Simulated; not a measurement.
# TbCe7O16, PBE: a self-consistent calculation at fixed positions

Program: an electronic-structure code (development build), plane waves with its own PAW datasets. The cell is a crystal's, with a point defect. It was generated, and needn't be a real material.

## Input

Lengths are in Å, energies in eV and positions fractional. Keys for the starting density, mixing and convergence are left out.

```yaml
crystal:
  lattice:
    - [0.0, 5.4204556, 5.4204556]
    - [5.4204556, 0.0, 5.4204556]
    - [5.4204556, 5.4204556, 0.0]
  atoms:
    - { symbol: Tb, position: [0.0, 0.0, 0.0], spin: 7.0 }
    - { symbol: Ce, position: [0.0, 0.0, 0.5] }
    - { symbol: Ce, position: [0.0, 0.5, 0.0] }
    - { symbol: Ce, position: [0.0, 0.5, 0.5] }
    - { symbol: Ce, position: [0.5, 0.0, 0.0] }
    - { symbol: Ce, position: [0.5, 0.0, 0.5] }
    - { symbol: Ce, position: [0.5, 0.5, 0.0] }
    - { symbol: Ce, position: [0.5, 0.5, 0.5] }
    - { symbol: O, position: [0.128393135, 0.128393135, 0.128393135] }
    - { symbol: O, position: [0.128393135, 0.128393135, 0.614820595] }
    - { symbol: O, position: [0.128393135, 0.614820595, 0.128393135] }
    - { symbol: O, position: [0.125, 0.625, 0.625] }
    - { symbol: O, position: [0.614820595, 0.128393135, 0.128393135] }
    - { symbol: O, position: [0.625, 0.125, 0.625] }
    - { symbol: O, position: [0.625, 0.625, 0.125] }
    - { symbol: O, position: [0.625, 0.625, 0.625] }
    - { symbol: O, position: [0.375, 0.375, 0.375] }
    - { symbol: O, position: [0.375, 0.375, 0.875] }
    - { symbol: O, position: [0.375, 0.875, 0.375] }
    - { symbol: O, position: [0.385179405, 0.871606865, 0.871606865] }
    - { symbol: O, position: [0.875, 0.375, 0.375] }
    - { symbol: O, position: [0.871606865, 0.385179405, 0.871606865] }
    - { symbol: O, position: [0.871606865, 0.871606865, 0.385179405] }
    - { symbol: O, position: [0.871606865, 0.871606865, 0.871606865] }
kpoints:
  mp_grid: { grid: [3, 3, 3], shift: [0.0, 0.0, 0.0] }
magnetization:
  spin_polarized: true
scf:
  occupations: { method: fermi_dirac }
hamiltonian:
  pseudopotentials: { kind: paw }
  xc: pbe
basis:
  ecutwfc: 420
```

## Result

- Free energy: -65093.0223 eV per cell, -2712.2093 eV per atom (its zero depends on the PAW datasets)
- Energy extrapolated to zero smearing: -65092.9515 eV per cell
- Valence electrons: 199
- k-points at the start of the run: 4
- Spin: collinear
- Total spin moment of the cell: about 6.9 μB

Electrons near each atom are the smooth valence density's integral over a sphere (radii in Å: Tb 1.40, Ce 1.40, O 0.95). The spheres may overlap, only waves up to 11 Å⁻¹ are summed, and the values aren't ionic charges. The spin moments are the program's own, from other spheres that don't overlap.

| Atom | Electrons | Spin moment, μB |
|---|---|---|
| Tb 1 | 16.63 | 6.15 |
| Ce 2 | 9.47 | 0.00 |
| Ce 3 | 9.47 | 0.00 |
| Ce 4 | 9.47 | 0.00 |
| Ce 5 | 9.47 | 0.00 |
| Ce 6 | 9.47 | 0.00 |
| Ce 7 | 9.47 | 0.00 |
| Ce 8 | 9.46 | 0.01 |
| O 9 | 5.68 | 0.07 |
| O 10 | 5.68 | 0.07 |
| O 11 | 5.68 | 0.07 |
| O 12 | 5.69 | 0.01 |
| O 13 | 5.68 | 0.07 |
| O 14 | 5.69 | 0.01 |
| O 15 | 5.69 | 0.01 |
| O 16 | 5.69 | 0.01 |
| O 17 | 5.69 | 0.01 |
| O 18 | 5.69 | 0.01 |
| O 19 | 5.69 | 0.01 |
| O 20 | 5.68 | 0.07 |
| O 21 | 5.69 | 0.01 |
| O 22 | 5.68 | 0.07 |
| O 23 | 5.68 | 0.07 |
| O 24 | 5.68 | 0.07 |

Long-wave Fourier components of the smooth valence density, as its integral over the cell times exp(-iG·r), in electrons:

| h k l | d, Å | Re | Im |
|---|---|---|---|
| 0 1 0 | 6.259 | 6.02 | 0.00 |
| 1 0 0 | 6.259 | 6.02 | 0.00 |
| 1 1 1 | 6.259 | 6.02 | 0.00 |
| 0 0 1 | 6.259 | 6.02 | 0.00 |
| 0 1 1 | 5.420 | 5.14 | 0.00 |
| 1 0 1 | 5.420 | 5.14 | 0.00 |
| 1 1 0 | 5.420 | 5.14 | 0.00 |
| 1 -1 0 | 3.833 | 7.09 | 0.00 |
| 1 2 1 | 3.833 | 7.09 | 0.00 |
| 2 1 1 | 3.833 | 7.09 | 0.00 |
| 0 1 -1 | 3.833 | 7.09 | 0.00 |
| 1 0 -1 | 3.833 | 7.09 | 0.00 |
| 1 1 2 | 3.833 | 7.09 | 0.00 |
| 0 2 1 | 3.269 | 6.72 | 0.00 |

This state isn't known to be the ground state. An open f shell has many self-consistent states, and a run often ends in a higher one.
